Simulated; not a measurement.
# HfGe6Fe6, a composed functional: a self-consistent calculation at fixed positions

Program: an electronic-structure code (development build), plane waves with its own PAW datasets. The cell is a slab in vacuum. It was generated, and needn't be a real material.

## Input

Lengths are in Å, energies in eV and positions fractional. Keys for the starting density, mixing and convergence are left out.

```yaml
crystal:
  lattice:
    - [5.129152, 0.0, 0.0]
    - [0.047042, 8.217901, 0.0]
    - [0.0, 0.0, 20.80754197]
  atoms:
    - { symbol: Hf, position: [0.222134, 0.99138, 0.48684798] }
    - { symbol: Ge, position: [0.707967, 0.490828, 0.55695145] }
    - { symbol: Ge, position: [0.695782, 0.50446, 0.40850572] }
    - { symbol: Ge, position: [0.704872, 0.992799, 0.55494153] }
    - { symbol: Ge, position: [0.714723, 0.993177, 0.4119255] }
    - { symbol: Ge, position: [0.207742, 0.343085, 0.48635361] }
    - { symbol: Ge, position: [0.210219, 0.667472, 0.48445386] }
    - { symbol: Fe, position: [0.938087, 0.261602, 0.58447912] }
    - { symbol: Fe, position: [0.456556, 0.256406, 0.59149428] }
    - { symbol: Fe, position: [0.722647, 0.247365, 0.48347462] }
    - { symbol: Fe, position: [0.707193, 0.751693, 0.48243219] }
    - { symbol: Fe, position: [0.462084, 0.744287, 0.5874241] }
    - { symbol: Fe, position: [0.958213, 0.754393, 0.58979529] }
kpoints:
  mp_grid: { grid: [4, 3, 1], shift: [0.0, 0.5, 0.0] }
magnetization:
  spin_polarized: false
scf:
  occupations: { method: fermi_dirac }
  lower_state_search: "off"
hamiltonian:
  pseudopotentials: { kind: paw }
  xc: { exchange: { rpw86: 0.76, b88: 0.24 }, correlation: pbesol }
efield:
  axis: 3
  dipole_correction: true
basis:
  ecutwfc: 420
```

## Result

- Free energy: -68788.5576 eV per cell, -5291.4275 eV per atom (its zero depends on the PAW datasets)
- Energy extrapolated to zero smearing: -68788.1770 eV per cell
- Valence electrons: 206
- k-points at the start of the run: 7
- Spin: not polarised

Electrons near each atom are the smooth valence density's integral over a sphere (radii in Å: Hf 1.40, Ge 1.40, Fe 1.40). The spheres may overlap, only waves up to 11 Å⁻¹ are summed, and the values aren't ionic charges.

| Atom | Electrons |
|---|---|
| Hf 1 | 23.79 |
| Ge 2 | 13.14 |
| Ge 3 | 12.56 |
| Ge 4 | 13.15 |
| Ge 5 | 12.78 |
| Ge 6 | 12.91 |
| Ge 7 | 12.95 |
| Fe 8 | 15.70 |
| Fe 9 | 15.49 |
| Fe 10 | 15.77 |
| Fe 11 | 15.80 |
| Fe 12 | 15.56 |
| Fe 13 | 15.50 |

Long-wave Fourier components of the smooth valence density, as its integral over the cell times exp(-iG·r), in electrons:

| h k l | d, Å | Re | Im |
|---|---|---|---|
| 0 0 1 | 20.808 | -188 | 20.1 |
| 0 0 2 | 10.404 | 141 | -32.9 |
| 0 1 0 | 8.218 | 9.11 | 2.58 |
| 0 1 1 | 7.643 | -8.65 | -4.02 |
| 0 1 -1 | 7.643 | -10.3 | -0.66 |
| 0 0 3 | 6.936 | -80.1 | 33.9 |
| 0 1 2 | 6.449 | 8.76 | 4.86 |
| 0 1 -2 | 6.449 | 11.7 | -1.44 |
| 0 1 3 | 5.300 | -9.02 | -5.14 |
| 0 1 -3 | 5.300 | -13.0 | 3.29 |
| 0 0 4 | 5.202 | 24.1 | -22.7 |
| 1 0 0 | 5.129 | -9.97 | 30.6 |
| 1 0 1 | 4.980 | 10.6 | -24.8 |
| 1 0 -1 | 4.980 | 5.74 | -25.7 |

This state isn't known to be the ground state.
